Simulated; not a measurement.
# Mg3H3B, Hartree-Fock: a self-consistent calculation at fixed positions

Program: an electronic-structure code (development build), plane waves with its own PAW datasets. The cell is a known structure type with other elements put in, then strained and with its atoms displaced. It was generated, and needn't be a real material.

## Input

Lengths are in Å, energies in eV and positions fractional. Keys for the starting density, mixing and convergence are left out.

```yaml
crystal:
  lattice:
    - [3.102579, 0.001364, -0.003351]
    - [0.001382, 3.125946, 0.011903]
    - [-0.008343, 0.029251, 7.714104]
  atoms:
    - { symbol: Mg, position: [0.01002, 0.978728, 0.985082] }
    - { symbol: Mg, position: [0.474976, 0.474688, 0.261866] }
    - { symbol: Mg, position: [0.482744, 0.50407, 0.725173] }
    - { symbol: H, position: [0.49536, 0.453309, 0.014276] }
    - { symbol: H, position: [0.015022, 0.989369, 0.324071] }
    - { symbol: H, position: [0.048716, 0.018157, 0.672486] }
    - { symbol: B, position: [0.006636, 0.993504, 0.491005] }
kpoints:
  mp_grid: { grid: [4, 4, 2], shift: [0, 0, 0] }
magnetization:
  spin_polarized: false
scf:
  occupations: { method: fermi_dirac }
hamiltonian:
  pseudopotentials: { kind: paw }
  xc: hf
basis:
  ecutwfc: 420
```

## Result

The hybrid ran on the mesh above. Its free energy and density were then corrected to a 6×6×3 mesh, by adding the change that a PBE run showed between the two meshes.

- Free energy: -5932.1109 eV per cell, -847.4444 eV per atom (its zero depends on the PAW datasets)
- Valence electrons: 36
- k-points at the start of the run: 20
- Spin: not polarised

Electrons near each atom are the smooth valence density's integral over a sphere (radii in Å: Mg 1.40, H 0.66, B 1.15). The spheres may overlap, only waves up to 11 Å⁻¹ are summed, and the values aren't ionic charges.

| Atom | Electrons |
|---|---|
| Mg 1 | 9.08 |
| Mg 2 | 8.99 |
| Mg 3 | 8.96 |
| H 4 | 0.66 |
| H 5 | 0.75 |
| H 6 | 0.70 |
| B 7 | 2.64 |

Long-wave Fourier components of the smooth valence density, as its integral over the cell times exp(-iG·r), in electrons:

| h k l | d, Å | Re | Im |
|---|---|---|---|
| 0 0 1 | 7.714 | 4.49 | 0.55 |
| 0 0 2 | 3.857 | -5.59 | 0.31 |
| 0 1 0 | 3.126 | -5.10 | -0.14 |
| 1 0 0 | 3.103 | -5.05 | -2.71 |
| 0 1 1 | 2.905 | 4.76 | 1.35 |
| 0 1 -1 | 2.889 | 7.32 | 0.12 |
| 1 0 -1 | 2.881 | 6.17 | -0.75 |
| 1 0 1 | 2.876 | 5.78 | 0.52 |
| 0 0 3 | 2.571 | 11.4 | 2.03 |
| 0 1 2 | 2.438 | 18.1 | 3.99 |
| 1 0 -2 | 2.420 | 18.2 | -1.06 |
| 0 1 -2 | 2.420 | 18.1 | -0.84 |
| 1 0 2 | 2.415 | 18.0 | 3.81 |
| 1 1 0 | 2.203 | 19.9 | 2.83 |

This state isn't known to be the ground state.
